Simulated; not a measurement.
# CdNi3N, r2SCAN0: a self-consistent calculation at fixed positions

Program: an electronic-structure code (development build), plane waves with its own PAW datasets. The cell matches entry 1563188 of the Crystallography Open Database, at 1.012 times its volume per atom.

## Input

Lengths are in Å, energies in eV and positions fractional. Keys for the starting density, mixing and convergence are left out.

```yaml
crystal:
  lattice:
    - [3.863276, 0.0, 0.0]
    - [0.0, 3.863276, 0.0]
    - [0.0, 0.0, 3.863276]
  atoms:
    - { symbol: Cd, position: [0.0, 0.0, 0.0] }
    - { symbol: Ni, position: [0.0, 0.5, 0.5] }
    - { symbol: Ni, position: [0.5, 0.0, 0.5] }
    - { symbol: Ni, position: [0.5, 0.5, 0.0] }
    - { symbol: "N", position: [0.5, 0.5, 0.5] }
kpoints:
  mp_grid: { grid: [3, 3, 3], shift: [0, 0, 0] }
magnetization:
  spin_polarized: false
scf:
  occupations: { method: fermi_dirac, width: 0.0346 }
hamiltonian:
  pseudopotentials: { kind: paw }
  xc: r2scan0
basis:
  ecutwfc: 500
```

## Result

The hybrid ran on the mesh above. Its free energy and density were then corrected to a 5×5×5 mesh, by adding the change that an r2SCAN run showed between the two meshes.

- Free energy: -26179.4139 eV per cell, -5235.8828 eV per atom (its zero depends on the PAW datasets)
- Valence electrons: 79
- k-points at the start of the run: 4
- Spin: not polarised

Electrons near each atom are the smooth valence density's integral over a sphere (radii in Å: Cd 1.40, Ni 1.38, N 1.02). The spheres may overlap, only waves up to 11 Å⁻¹ are summed, and the values aren't ionic charges.

| Atom | Electrons |
|---|---|
| Cd 1 | 18.93 |
| Ni 2 | 18.12 |
| Ni 3 | 18.12 |
| Ni 4 | 18.12 |
| N 5 | 5.05 |

Long-wave Fourier components of the smooth valence density, as its integral over the cell times exp(-iG·r), in electrons:

| h k l | d, Å | Re | Im |
|---|---|---|---|
| 0 0 1 | 3.863 | -3.50 | 0.00 |
| 0 1 0 | 3.863 | -3.50 | 0.00 |
| 1 0 0 | 3.863 | -3.50 | 0.00 |
| 0 1 1 | 2.732 | 2.57 | 0.00 |
| 0 1 -1 | 2.732 | 2.57 | 0.00 |
| 1 0 1 | 2.732 | 2.57 | 0.00 |
| 1 0 -1 | 2.732 | 2.57 | 0.00 |
| 1 1 0 | 2.732 | 2.57 | 0.00 |
| 1 -1 0 | 2.732 | 2.57 | 0.00 |
| 1 1 1 | 2.231 | 42.5 | 0.00 |
| 1 1 -1 | 2.231 | 42.5 | 0.00 |
| 1 -1 1 | 2.231 | 42.5 | 0.00 |
| 1 -1 -1 | 2.231 | 42.5 | 0.00 |
| 0 0 2 | 1.932 | 41.6 | 0.00 |

This state isn't known to be the ground state.
